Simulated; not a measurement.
# Ba2Mn2As2F2, PBE +U: a self-consistent calculation at fixed positions

Program: an electronic-structure code (development build), plane waves with its own PAW datasets. The cell is a slab in vacuum. It was generated, and needn't be a real material.

## Input

Lengths are in Å, energies in eV and positions fractional. Keys for the starting density, mixing and convergence are left out.

```yaml
crystal:
  lattice:
    - [9.546752, 0.0, 0.0]
    - [-0.168087, -4.362581, 0.0]
    - [0.0, 0.0, 19.31271809]
  atoms:
    - { symbol: Ba, position: [0.335972, 0.26663, 0.44362104] }
    - { symbol: Ba, position: [0.649933, 0.715476, 0.55987552] }
    - { symbol: Mn, position: [0.003909, 0.717728, 0.44031647], spin: 4.5 }
    - { symbol: Mn, position: [0.997172, 0.171258, 0.55057284], spin: -4.5 }
    - { symbol: As, position: [0.141616, 0.669563, 0.55065767] }
    - { symbol: As, position: [0.855522, 0.233431, 0.4515728] }
    - { symbol: F, position: [0.478553, 0.716863, 0.44012448] }
    - { symbol: F, position: [0.523959, 0.228153, 0.54821608] }
kpoints:
  mp_grid: { grid: [2, 4, 1], shift: [0.5, 0.0, 0.0] }
magnetization:
  spin_polarized: true
scf:
  occupations: { method: fermi_dirac, width: 0.0192 }
hamiltonian:
  pseudopotentials: { kind: paw }
  xc: pbe
  hubbard:
    projectors: all-electron-ortho-atomic
    sites: [{ species: Mn, l: d, u: 5.03, j: 0.79 }]
efield:
  axis: 3
  dipole_correction: true
basis:
  ecutwfc: 420
```

## Result

- Free energy: -31028.0726 eV per cell, -3878.5091 eV per atom (its zero depends on the PAW datasets)
- Energy extrapolated to zero smearing: -31028.0724 eV per cell
- Valence electrons: 94
- k-points at the start of the run: 4
- Spin: collinear
- Total spin moment of the cell: about 0.0 μB

Electrons near each atom are the smooth valence density's integral over a sphere (radii in Å: Ba 1.40, Mn 1.40, As 1.40, F 0.96). The spheres may overlap, only waves up to 11 Å⁻¹ are summed, and the values aren't ionic charges. The spin moments are the program's own, from other spheres that don't overlap.

| Atom | Electrons | Spin moment, μB |
|---|---|---|
| Ba 1 | 7.36 | 0.00 |
| Ba 2 | 7.34 | -0.01 |
| Mn 3 | 13.97 | 4.24 |
| Mn 4 | 14.09 | -4.08 |
| As 5 | 14.11 | 0.00 |
| As 6 | 14.16 | 0.00 |
| F 7 | 6.69 | 0.00 |
| F 8 | 6.70 | 0.00 |

Long-wave Fourier components of the smooth valence density, as the integral over the cell of the density times exp(-iG·r), in electrons:

| h k l | d, Å | Re | Im |
|---|---|---|---|
| 0 0 1 | 19.313 | -87.4 | -0.90 |
| 0 0 2 | 9.656 | 69.4 | 1.46 |
| 1 0 0 | 9.540 | 23.4 | -0.27 |
| 1 0 1 | 8.553 | -20.7 | -0.14 |
| 1 0 -1 | 8.553 | -23.5 | 0.57 |
| 1 0 2 | 6.786 | 15.3 | 0.50 |
| 1 0 -2 | 6.786 | 21.2 | -0.62 |
| 0 0 3 | 6.438 | -44.2 | -1.40 |
| 1 0 3 | 5.336 | -8.02 | -0.69 |
| 1 0 -3 | 5.336 | -17.4 | 0.36 |
| 0 0 4 | 4.828 | 17.1 | 0.66 |
| 2 0 0 | 4.770 | 27.1 | -0.87 |
| 2 0 1 | 4.631 | -13.1 | 0.02 |
| 2 0 -1 | 4.631 | -37.5 | 1.47 |

This state isn't known to be the ground state.
